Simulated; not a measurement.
# Se4HgIn2, PBE: a self-consistent calculation at fixed positions

Program: an electronic-structure code (development build), plane waves with its own PAW datasets. The cell is strained, with displaced atoms. It was generated, and needn't be a real material.

## Input

Lengths are in Å, energies in eV and positions fractional. Keys for the starting density, mixing and convergence are left out.

```yaml
crystal:
  lattice:
    - [0.009, 5.934439, -0.009473]
    - [5.923655, 0.009, -0.066167]
    - [3.034055, 2.981416, -5.930419]
  atoms:
    - { symbol: Se, position: [0.378048, 0.442978, 0.712555] }
    - { symbol: Se, position: [0.528467, 0.052607, 0.253838] }
    - { symbol: Se, position: [0.936833, 0.808253, 0.739142] }
    - { symbol: Se, position: [0.130887, 0.673801, 0.254022] }
    - { symbol: Hg, position: [0.993088, 0.990021, 0.983589] }
    - { symbol: In, position: [0.760752, 0.241933, 0.47844] }
    - { symbol: In, position: [0.490552, 0.468194, 0.051053] }
kpoints:
  mp_grid: { grid: [4, 4, 3], shift: [0.0, 0.0, 0.5] }
magnetization:
  spin_polarized: false
scf:
  occupations: { method: gaussian, width: 0.0288 }
  lower_state_search: "off"
hamiltonian:
  pseudopotentials: { kind: paw }
  xc: pbe
basis:
  ecutwfc: 420
```

## Result

- Free energy: -46887.1379 eV per cell, -6698.1626 eV per atom (its zero depends on the PAW datasets)
- Energy extrapolated to zero smearing: -46887.1379 eV per cell
- Valence electrons: 110
- k-points at the start of the run: 26
- Spin: not polarised

Electrons near each atom are the smooth valence density's integral over a sphere (radii in Å: Se 1.40, Hg 1.40, In 1.40). The spheres may overlap, only waves up to 11 Å⁻¹ are summed, and the values aren't ionic charges.

| Atom | Electrons |
|---|---|
| Se 1 | 14.84 |
| Se 2 | 15.01 |
| Se 3 | 14.90 |
| Se 4 | 15.00 |
| Hg 5 | 18.62 |
| In 6 | 11.23 |
| In 7 | 11.51 |

Long-wave Fourier components of the smooth valence density, as the integral over the cell of the density times exp(-iG·r), in electrons:

| h k l | d, Å | Re | Im |
|---|---|---|---|
| 0 0 1 | 5.891 | 11.9 | -3.41 |
| 0 1 1 | 5.340 | 6.50 | -0.11 |
| 1 0 1 | 5.307 | 5.14 | 4.10 |
| 1 0 0 | 5.293 | 5.64 | -1.45 |
| 0 1 0 | 5.244 | 5.76 | 4.45 |
| 1 1 1 | 4.198 | 8.33 | 9.43 |
| 1 -1 0 | 4.186 | 11.0 | -10.1 |
| 1 1 2 | 3.449 | 36.8 | -37.4 |
| 1 -1 -1 | 3.435 | 28.5 | -44.4 |
| 1 -1 1 | 3.390 | 25.9 | 38.7 |
| 1 1 0 | 3.390 | 28.2 | 42.5 |
| 0 1 2 | 3.308 | 7.44 | -9.50 |
| 1 0 2 | 3.280 | 2.29 | 26.8 |
| 1 0 -1 | 3.271 | 8.54 | -15.8 |

This state isn't known to be the ground state.
